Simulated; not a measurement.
# Zn2Os4O8, PBE: a self-consistent calculation at fixed positions

Program: an electronic-structure code (development build), plane waves with its own PAW datasets. The cell is a known structure type with other elements put in, at an estimated volume. It was generated, and needn't be a real material.

## Input

Lengths are in Å, energies in eV and positions fractional. Keys for the starting density, mixing and convergence are left out.

```yaml
crystal:
  lattice:
    - [0.0, 4.06187, 4.06187]
    - [4.06187, 0.0, 4.06187]
    - [4.06187, 4.06187, 0.0]
  atoms:
    - { symbol: Zn, position: [0.0, 0.0, 0.0] }
    - { symbol: Zn, position: [0.25, 0.25, 0.25] }
    - { symbol: Os, position: [0.625, 0.625, 0.625] }
    - { symbol: Os, position: [0.125, 0.625, 0.625] }
    - { symbol: Os, position: [0.625, 0.625, 0.125] }
    - { symbol: Os, position: [0.625, 0.125, 0.625] }
    - { symbol: O, position: [0.3855, 0.3855, 0.3855] }
    - { symbol: O, position: [0.4065, 0.8645, 0.8645] }
    - { symbol: O, position: [0.3855, 0.3855, 0.8435] }
    - { symbol: O, position: [0.8645, 0.4065, 0.8645] }
    - { symbol: O, position: [0.8435, 0.3855, 0.3855] }
    - { symbol: O, position: [0.8645, 0.8645, 0.8645] }
    - { symbol: O, position: [0.3855, 0.8435, 0.3855] }
    - { symbol: O, position: [0.8645, 0.8645, 0.4065] }
kpoints:
  mp_grid: { grid: [4, 4, 4], shift: [0.0, 0.0, 0.0] }
magnetization:
  spin_polarized: false
scf:
  occupations: { method: tetrahedron }
  lower_state_search: "off"
hamiltonian:
  pseudopotentials: { kind: paw }
  xc: pbe
basis:
  ecutwfc: 420
```

## Result

- Free energy: -56697.4616 eV per cell, -4049.8187 eV per atom (its zero depends on the PAW datasets)
- Valence electrons: 136
- k-points at the start of the run: 8
- Spin: not polarised

Electrons near each atom are the smooth valence density's integral over a sphere (radii in Å: Zn 1.40, Os 1.40, O 0.95). The spheres may overlap, only waves up to 11 Å⁻¹ are summed, and the values aren't ionic charges.

| Atom | Electrons |
|---|---|
| Zn 1 | 12.25 |
| Zn 2 | 12.25 |
| Os 3 | 16.14 |
| Os 4 | 16.14 |
| Os 5 | 16.14 |
| Os 6 | 16.14 |
| O 7 | 5.97 |
| O 8 | 5.97 |
| O 9 | 5.97 |
| O 10 | 5.97 |
| O 11 | 5.97 |
| O 12 | 5.97 |
| O 13 | 5.97 |
| O 14 | 5.97 |

Long-wave Fourier components of the smooth valence density, as its integral over the cell times exp(-iG·r), in electrons:

| h k l | d, Å | Re | Im |
|---|---|---|---|
| 0 0 1 | 4.690 | -10.4 | 10.4 |
| 0 1 0 | 4.690 | -10.4 | 10.4 |
| 1 0 0 | 4.690 | -10.4 | 10.4 |
| 1 1 1 | 4.690 | -10.4 | -10.4 |
| 0 1 -1 | 2.872 | 17.0 | 0.00 |
| 1 0 -1 | 2.872 | 17.0 | 0.00 |
| 1 1 2 | 2.872 | 17.0 | 0.00 |
| 1 2 1 | 2.872 | 17.0 | 0.00 |
| 1 -1 0 | 2.872 | 17.0 | 0.00 |
| 2 1 1 | 2.872 | 17.0 | 0.00 |
| 0 1 2 | 2.449 | 17.0 | 17.0 |
| 0 2 1 | 2.449 | 17.0 | 17.0 |
| 1 0 2 | 2.449 | 17.0 | 17.0 |
| 1 1 -1 | 2.449 | 17.0 | -17.0 |

This state isn't known to be the ground state.
